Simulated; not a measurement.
# B6Th, r2SCAN: a self-consistent calculation at fixed positions

Program: an electronic-structure code (development build), plane waves with its own PAW datasets. The cell is a known structure type with other elements put in, at an estimated volume, with no exact symmetry. It was generated, and needn't be a real material.

## Input

Lengths are in Å, energies in eV and positions fractional. Keys for the starting density, mixing and convergence are left out.

```yaml
crystal:
  lattice:
    - [4.1902678, -0.08066556, -0.04205008]
    - [-0.08066556, 4.1833976, 0.02312648]
    - [-0.04205008, 0.02312648, 4.15082144]
  atoms:
    - { symbol: B, position: [0.199593, 0.500554, 0.495165] }
    - { symbol: B, position: [0.507327, 0.199518, 0.50553] }
    - { symbol: B, position: [0.793444, 0.498899, 0.496013] }
    - { symbol: B, position: [0.491488, 0.796052, 0.493434] }
    - { symbol: B, position: [0.509988, 0.493807, 0.203535] }
    - { symbol: B, position: [0.502607, 0.491714, 0.802653] }
    - { symbol: Th, position: [0.006631, 0.004528, 0.002203] }
kpoints:
  mp_grid: { grid: [4, 4, 4], shift: [0.0, 0.0, 0.5] }
magnetization:
  spin_polarized: false
scf:
  occupations: { method: gaussian, width: 0.1684 }
  lower_state_search: "off"
hamiltonian:
  pseudopotentials: { kind: paw }
  xc: r2scan
basis:
  ecutwfc: 500
```

## Result

- Free energy: -14187.2881 eV per cell, -2026.7554 eV per atom (its zero depends on the PAW datasets)
- Energy extrapolated to zero smearing: -14187.2740 eV per cell
- Valence electrons: 30
- k-points at the start of the run: 32
- Spin: not polarised

Electrons near each atom are the smooth valence density's integral over a sphere (radii in Å: B 1.15, Th 1.40). The spheres may overlap, only waves up to 11 Å⁻¹ are summed, and the values aren't ionic charges.

| Atom | Electrons |
|---|---|
| B 1 | 3.52 |
| B 2 | 3.60 |
| B 3 | 3.63 |
| B 4 | 3.56 |
| B 5 | 3.66 |
| B 6 | 3.56 |
| Th 7 | 8.48 |

Long-wave Fourier components of the smooth valence density, as its integral over the cell times exp(-iG·r), in electrons:

| h k l | d, Å | Re | Im |
|---|---|---|---|
| 1 0 0 | 4.187 | -0.63 | -0.09 |
| 0 1 0 | 4.181 | -0.60 | -0.37 |
| 0 0 1 | 4.150 | -0.57 | -0.25 |
| 1 -1 0 | 3.017 | 4.83 | -0.33 |
| 1 0 -1 | 2.977 | 4.76 | -0.09 |
| 0 1 1 | 2.961 | 4.85 | -0.11 |
| 0 1 -1 | 2.930 | 4.49 | -0.21 |
| 1 0 1 | 2.919 | 4.64 | -0.18 |
| 1 1 0 | 2.904 | 4.71 | -0.28 |
| 1 -1 -1 | 2.466 | 4.33 | -0.03 |
| 1 -1 1 | 2.415 | 4.13 | -0.09 |
| 1 1 -1 | 2.386 | 3.84 | -0.08 |
| 1 1 1 | 2.372 | 3.49 | -0.15 |
| 2 0 0 | 2.094 | 2.80 | -0.26 |

This state isn't known to be the ground state.
